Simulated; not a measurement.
# BaRhF6, r2SCAN: a self-consistent calculation at fixed positions

Program: an electronic-structure code (development build), plane waves with its own PAW datasets. The cell is a known structure type with other elements put in, at an estimated volume. It was generated, and needn't be a real material.

## Input

Lengths are in Å, energies in eV and positions fractional. Keys for the starting density, mixing and convergence are left out.

```yaml
crystal:
  lattice:
    - [3.72989512, 2.15345782, 2.59891202]
    - [-3.72989512, 2.15345782, 2.59891202]
    - [0.0, -4.30691563, 2.59891202]
  atoms:
    - { symbol: Ba, position: [0.5, 0.5, 0.5] }
    - { symbol: Rh, position: [0.0, 0.0, 0.0] }
    - { symbol: F, position: [0.1993, 0.2839, 0.9179] }
    - { symbol: F, position: [0.9179, 0.1993, 0.2839] }
    - { symbol: F, position: [0.2839, 0.9179, 0.1993] }
    - { symbol: F, position: [0.8007, 0.7161, 0.0821] }
    - { symbol: F, position: [0.0821, 0.8007, 0.7161] }
    - { symbol: F, position: [0.7161, 0.0821, 0.8007] }
kpoints:
  mp_grid: { grid: [4, 4, 4], shift: [0.0, 0.0, 0.0] }
magnetization:
  spin_polarized: false
scf:
  occupations: { method: fermi_dirac }
  lower_state_search: "off"
hamiltonian:
  pseudopotentials: { kind: paw }
  xc: r2scan
basis:
  ecutwfc: 500
```

## Result

- Free energy: -17240.3005 eV per cell, -2155.0376 eV per atom (its zero depends on the PAW datasets)
- Energy extrapolated to zero smearing: -17240.1775 eV per cell
- Valence electrons: 69
- k-points at the start of the run: 14
- Spin: not polarised

Electrons near each atom are the smooth valence density's integral over a sphere (radii in Å: Ba 1.40, Rh 1.40, F 0.96). The spheres may overlap, only waves up to 11 Å⁻¹ are summed, and the values aren't ionic charges.

| Atom | Electrons |
|---|---|
| Ba 1 | 7.21 |
| Rh 2 | 19.03 |
| F 3 | 6.84 |
| F 4 | 6.84 |
| F 5 | 6.84 |
| F 6 | 6.84 |
| F 7 | 6.84 |
| F 8 | 6.84 |

Long-wave Fourier components of the smooth valence density, as the integral over the cell of the density times exp(-iG·r), in electrons:

| h k l | d, Å | Re | Im |
|---|---|---|---|
| 0 0 1 | 4.975 | 20.2 | 0.00 |
| 0 1 0 | 4.975 | 20.2 | 0.00 |
| 1 0 0 | 4.975 | 20.2 | 0.00 |
| 1 -1 0 | 3.730 | 16.7 | 0.00 |
| 0 1 -1 | 3.730 | 16.7 | 0.00 |
| 1 0 -1 | 3.730 | 16.7 | 0.00 |
| 0 1 1 | 3.338 | 15.8 | 0.00 |
| 1 0 1 | 3.338 | 15.8 | 0.00 |
| 1 1 0 | 3.338 | 15.8 | 0.00 |
| 1 -1 1 | 2.984 | 13.3 | 0.00 |
| 1 -1 -1 | 2.984 | 13.3 | 0.00 |
| 1 1 -1 | 2.984 | 13.3 | 0.00 |
| 1 1 1 | 2.599 | -18.1 | 0.00 |
| 0 0 2 | 2.487 | -0.68 | 0.00 |

This state isn't known to be the ground state.
